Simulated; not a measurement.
# CoReO2, PBE0: a self-consistent calculation at fixed positions

Program: an electronic-structure code (development build), plane waves with its own PAW datasets. The cell is a known structure type with other elements put in, then strained and with its atoms displaced. It was generated, and needn't be a real material.

## Input

Lengths are in Å, energies in eV and positions fractional. Keys for the starting density, mixing and convergence are left out.

```yaml
crystal:
  lattice:
    - [0.018934, 2.889101, 0.023298]
    - [2.745357, -1.426398, 0.034417]
    - [1.386149, -0.036348, -5.718826]
  atoms:
    - { symbol: Co, position: [0.508408, 0.01073, 0.489458], spin: 3.0 }
    - { symbol: Re, position: [0.964536, 0.992228, 0.015525], spin: 2.0 }
    - { symbol: O, position: [0.433954, 0.872052, 0.841582] }
    - { symbol: O, position: [0.60152, 0.194205, 0.148811] }
kpoints:
  mp_grid: { grid: [7, 7, 3], shift: [0, 0, 0] }
magnetization:
  spin_polarized: true
scf:
  occupations: { method: cold, width: 0.0187 }
hamiltonian:
  pseudopotentials: { kind: paw }
  xc: pbe0
basis:
  ecutwfc: 420
```

## Result

- Free energy: -17118.9682 eV per cell, -4279.7420 eV per atom (its zero depends on the PAW datasets)
- Energy extrapolated to zero smearing: -17118.9682 eV per cell
- Valence electrons: 44
- k-points at the start of the run: 74
- Spin: collinear
- Total spin moment of the cell: about 2.0 μB

Electrons near each atom are the smooth valence density's integral over a sphere (radii in Å: Co 1.39, Re 1.40, O 0.95). The spheres may overlap, only waves up to 11 Å⁻¹ are summed, and the values aren't ionic charges. The spin moments are the program's own, from other spheres that don't overlap.

| Atom | Electrons | Spin moment, μB |
|---|---|---|
| Co 1 | 16.46 | 1.64 |
| Re 2 | 15.46 | 0.17 |
| O 3 | 6.03 | 0.07 |
| O 4 | 6.17 | -0.04 |

Long-wave Fourier components of the smooth valence density, as its integral over the cell times exp(-iG·r), in electrons:

| h k l | d, Å | Re | Im |
|---|---|---|---|
| 0 0 1 | 5.741 | 3.13 | -2.04 |
| 0 0 2 | 2.870 | 16.8 | -0.05 |
| 0 1 0 | 2.688 | 23.3 | -1.28 |
| 0 1 1 | 2.670 | -7.79 | 0.24 |
| 1 0 0 | 2.562 | -11.7 | 2.92 |
| 1 -1 0 | 2.527 | -11.7 | 0.30 |
| 1 0 1 | 2.423 | 16.8 | 0.97 |
| 1 -1 -1 | 2.420 | 16.3 | 1.09 |
| 1 0 -1 | 2.265 | 9.62 | 1.51 |
| 0 1 -1 | 2.252 | 1.92 | 0.59 |
| 0 1 2 | 2.220 | 9.33 | 0.87 |
| 1 -1 1 | 2.219 | 9.90 | 0.46 |
| 1 -1 -2 | 2.018 | -0.72 | 3.01 |
| 1 0 2 | 2.004 | -0.33 | -0.89 |

This state isn't known to be the ground state. A hybrid can settle in a wrong state on a partly filled d or f shell, so these values are doubtful.
